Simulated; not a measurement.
# Al2Si2Na2, r2SCAN: a self-consistent calculation at fixed positions

Program: an electronic-structure code (development build), plane waves with its own PAW datasets. The cell is a slab in vacuum. It was generated, and needn't be a real material.

## Input

Lengths are in Å, energies in eV and positions fractional. Keys for the starting density, mixing and convergence are left out.

```yaml
crystal:
  lattice:
    - [3.995897, 0.0, 0.0]
    - [0.11794, -4.092013, 0.0]
    - [0.0, 0.0, 22.46439278]
  atoms:
    - { symbol: Al, position: [0.229222, 0.701288, 0.61352286] }
    - { symbol: Al, position: [0.728713, 0.240585, 0.62162343] }
    - { symbol: Si, position: [0.253763, 0.258566, 0.37837658] }
    - { symbol: Si, position: [0.740774, 0.739485, 0.55287259] }
    - { symbol: Na, position: [0.239265, 0.237315, 0.50528177] }
    - { symbol: Na, position: [0.750469, 0.730715, 0.42559479] }
kpoints:
  mp_grid: { grid: [5, 5, 1], shift: [0.0, 0.5, 0.0] }
magnetization:
  spin_polarized: false
scf:
  occupations: { method: methfessel_paxton, width: 0.0316 }
  lower_state_search: "off"
hamiltonian:
  pseudopotentials: { kind: paw }
  xc: r2scan
efield:
  axis: 3
  dipole_correction: true
basis:
  ecutwfc: 500
```

## Result

- Free energy: -5332.1630 eV per cell, -888.6938 eV per atom (its zero depends on the PAW datasets)
- Energy extrapolated to zero smearing: -5332.1628 eV per cell
- Valence electrons: 32
- k-points at the start of the run: 13
- Spin: not polarised

Electrons near each atom are the smooth valence density's integral over a sphere (radii in Å: Al 1.40, Si 1.40, Na 1.40). The spheres may overlap, only waves up to 11 Å⁻¹ are summed, and the values aren't ionic charges.

| Atom | Electrons |
|---|---|
| Al 1 | 2.10 |
| Al 2 | 1.95 |
| Si 3 | 2.70 |
| Si 4 | 3.44 |
| Na 5 | 8.37 |
| Na 6 | 8.34 |

Long-wave Fourier components of the smooth valence density, as its integral over the cell times exp(-iG·r), in electrons:

| h k l | d, Å | Re | Im |
|---|---|---|---|
| 0 0 1 | 22.464 | -27.7 | -1.25 |
| 0 0 2 | 11.232 | 17.3 | 2.53 |
| 0 0 3 | 7.488 | -6.65 | -3.45 |
| 0 0 4 | 5.616 | -0.07 | 3.38 |
| 0 0 5 | 4.493 | 2.14 | -2.01 |
| 0 1 0 | 4.092 | -0.87 | 0.10 |
| 0 1 1 | 4.026 | 2.37 | 0.47 |
| 0 1 -1 | 4.026 | -1.08 | -0.02 |
| 1 0 0 | 3.994 | 0.35 | 0.04 |
| 1 0 1 | 3.933 | 1.26 | 0.34 |
| 1 0 -1 | 3.933 | -2.01 | 0.34 |
| 0 1 2 | 3.845 | -3.59 | -1.90 |
| 0 1 -2 | 3.845 | 3.41 | -0.94 |
| 1 0 2 | 3.763 | -3.03 | -1.62 |

This state isn't known to be the ground state.
